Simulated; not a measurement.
# O2La2S, PBE0: a self-consistent calculation at fixed positions

Program: an electronic-structure code (development build), plane waves with its own PAW datasets. The cell is strained, with displaced atoms. It was generated, and needn't be a real material.

## Input

Lengths are in Å, energies in eV and positions fractional. Keys for the starting density, mixing and convergence are left out.

```yaml
crystal:
  lattice:
    - [4.110129, 0.001207, -0.001233]
    - [-2.054019, 3.564862, 0.001577]
    - [-0.002113, 0.0019, 7.04533]
  atoms:
    - { symbol: O, position: [0.719774, 0.381599, 0.638467] }
    - { symbol: O, position: [0.329781, 0.656496, 0.342318] }
    - { symbol: La, position: [0.671404, 0.344462, 0.258999] }
    - { symbol: La, position: [0.351379, 0.667458, 0.719139] }
    - { symbol: S, position: [0.988732, 0.022815, 0.978954] }
kpoints:
  mp_grid: { grid: [3, 3, 2], shift: [0, 0, 0] }
magnetization:
  spin_polarized: false
scf:
  occupations: { method: fermi_dirac }
hamiltonian:
  pseudopotentials: { kind: paw }
  xc: pbe0
basis:
  ecutwfc: 420
```

## Result

The hybrid ran on the mesh above. Its free energy and density were then corrected to a 5×5×3 mesh, by adding the change that a PBE run showed between the two meshes.

- Free energy: -14555.2666 eV per cell, -2911.0533 eV per atom (its zero depends on the PAW datasets)
- Valence electrons: 40
- k-points at the start of the run: 10
- Spin: not polarised

Electrons near each atom are the smooth valence density's integral over a sphere (radii in Å: O 0.95, La 1.40, S 1.32). The spheres may overlap, only waves up to 11 Å⁻¹ are summed, and the values aren't ionic charges.

| Atom | Electrons |
|---|---|
| O 1 | 5.68 |
| O 2 | 5.68 |
| La 3 | 8.11 |
| La 4 | 8.15 |
| S 5 | 5.43 |

Long-wave Fourier components of the smooth valence density, as the integral over the cell of the density times exp(-iG·r), in electrons:

| h k l | d, Å | Re | Im |
|---|---|---|---|
| 0 0 1 | 7.045 | -3.84 | 0.16 |
| 0 1 0 | 3.566 | -8.61 | 0.51 |
| 1 0 0 | 3.562 | -5.47 | 1.19 |
| 1 -1 0 | 3.560 | -6.15 | 1.11 |
| 0 0 2 | 3.523 | -9.31 | -0.81 |
| 0 1 1 | 3.182 | 5.76 | -0.83 |
| 0 1 -1 | 3.181 | 8.82 | -1.30 |
| 1 0 -1 | 3.179 | 5.30 | -1.21 |
| 1 -1 -1 | 3.179 | 7.50 | -0.23 |
| 1 0 1 | 3.178 | 5.64 | 1.07 |
| 1 -1 1 | 3.176 | 5.00 | 1.01 |
| 0 1 2 | 2.507 | 1.55 | 0.61 |
| 0 1 -2 | 2.505 | 10.3 | -2.74 |
| 1 -1 -2 | 2.505 | 10.5 | -1.50 |

This state isn't known to be the ground state.
